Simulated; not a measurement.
# O8SnW2K, a composed functional: a self-consistent calculation at fixed positions

Program: an electronic-structure code (development build), plane waves with its own PAW datasets. The cell is a known structure type with other elements put in, at an estimated volume. It was generated, and needn't be a real material.

## Input

Lengths are in Å, energies in eV and positions fractional. Keys for the starting density, mixing and convergence are left out.

```yaml
crystal:
  lattice:
    - [5.853994, 0.0, 0.0]
    - [-2.926997, 5.069709, 0.0]
    - [0.0, 0.0, 7.616206]
  atoms:
    - { symbol: O, position: [0.3333, 0.6667, 0.5] }
    - { symbol: O, position: [0.6667, 0.3333, 0.5] }
    - { symbol: Sn, position: [0.0, 0.0, 0.0] }
    - { symbol: W, position: [0.3333, 0.6667, 0.244] }
    - { symbol: W, position: [0.6667, 0.3333, 0.756] }
    - { symbol: O, position: [0.16, 0.84, 0.19] }
    - { symbol: O, position: [0.16, 0.32, 0.19] }
    - { symbol: O, position: [0.68, 0.84, 0.19] }
    - { symbol: O, position: [0.84, 0.16, 0.81] }
    - { symbol: O, position: [0.32, 0.16, 0.81] }
    - { symbol: O, position: [0.84, 0.68, 0.81] }
    - { symbol: K, position: [0.0, 0.0, 0.5] }
kpoints:
  mp_grid: { grid: [4, 4, 3], shift: [0.0, 0.0, 0.0] }
magnetization:
  spin_polarized: false
scf:
  occupations: { method: fermi_dirac }
  lower_state_search: "off"
hamiltonian:
  pseudopotentials: { kind: paw }
  xc: { exchange: r2scan, correlation: pbesol }
basis:
  ecutwfc: 500
```

## Result

- Free energy: -32974.5650 eV per cell, -2747.8804 eV per atom (its zero depends on the PAW datasets)
- Energy extrapolated to zero smearing: -32974.5012 eV per cell
- Valence electrons: 99
- k-points at the start of the run: 17
- Spin: not polarised

Electrons near each atom are the smooth valence density's integral over a sphere (radii in Å: O 0.95, Sn 1.40, W 1.40, K 1.40). The spheres may overlap, only waves up to 11 Å⁻¹ are summed, and the values aren't ionic charges.

| Atom | Electrons |
|---|---|
| O 1 | 5.55 |
| O 2 | 5.55 |
| Sn 3 | 12.20 |
| W 4 | 13.45 |
| W 5 | 13.45 |
| O 6 | 5.80 |
| O 7 | 5.80 |
| O 8 | 5.80 |
| O 9 | 5.80 |
| O 10 | 5.80 |
| O 11 | 5.80 |
| K 12 | 7.82 |

Long-wave Fourier components of the smooth valence density, as its integral over the cell times exp(-iG·r), in electrons:

| h k l | d, Å | Re | Im |
|---|---|---|---|
| 0 0 1 | 7.616 | 6.30 | 0.00 |
| 0 1 0 | 5.070 | 9.04 | 0.00 |
| 1 0 0 | 5.070 | 9.04 | 0.00 |
| 1 -1 0 | 5.070 | 9.02 | 0.00 |
| 0 1 1 | 4.220 | 35.1 | 0.00 |
| 0 1 -1 | 4.220 | -12.9 | 0.00 |
| 1 0 1 | 4.220 | -12.9 | 0.00 |
| 1 0 -1 | 4.220 | 35.1 | 0.00 |
| 1 -1 1 | 4.220 | 35.1 | 0.00 |
| 1 -1 -1 | 4.220 | -12.9 | 0.00 |
| 0 0 2 | 3.808 | -14.1 | 0.00 |
| 0 1 2 | 3.045 | 17.5 | 0.00 |
| 0 1 -2 | 3.045 | 5.83 | 0.00 |
| 1 0 2 | 3.045 | 5.83 | 0.00 |

This state isn't known to be the ground state.
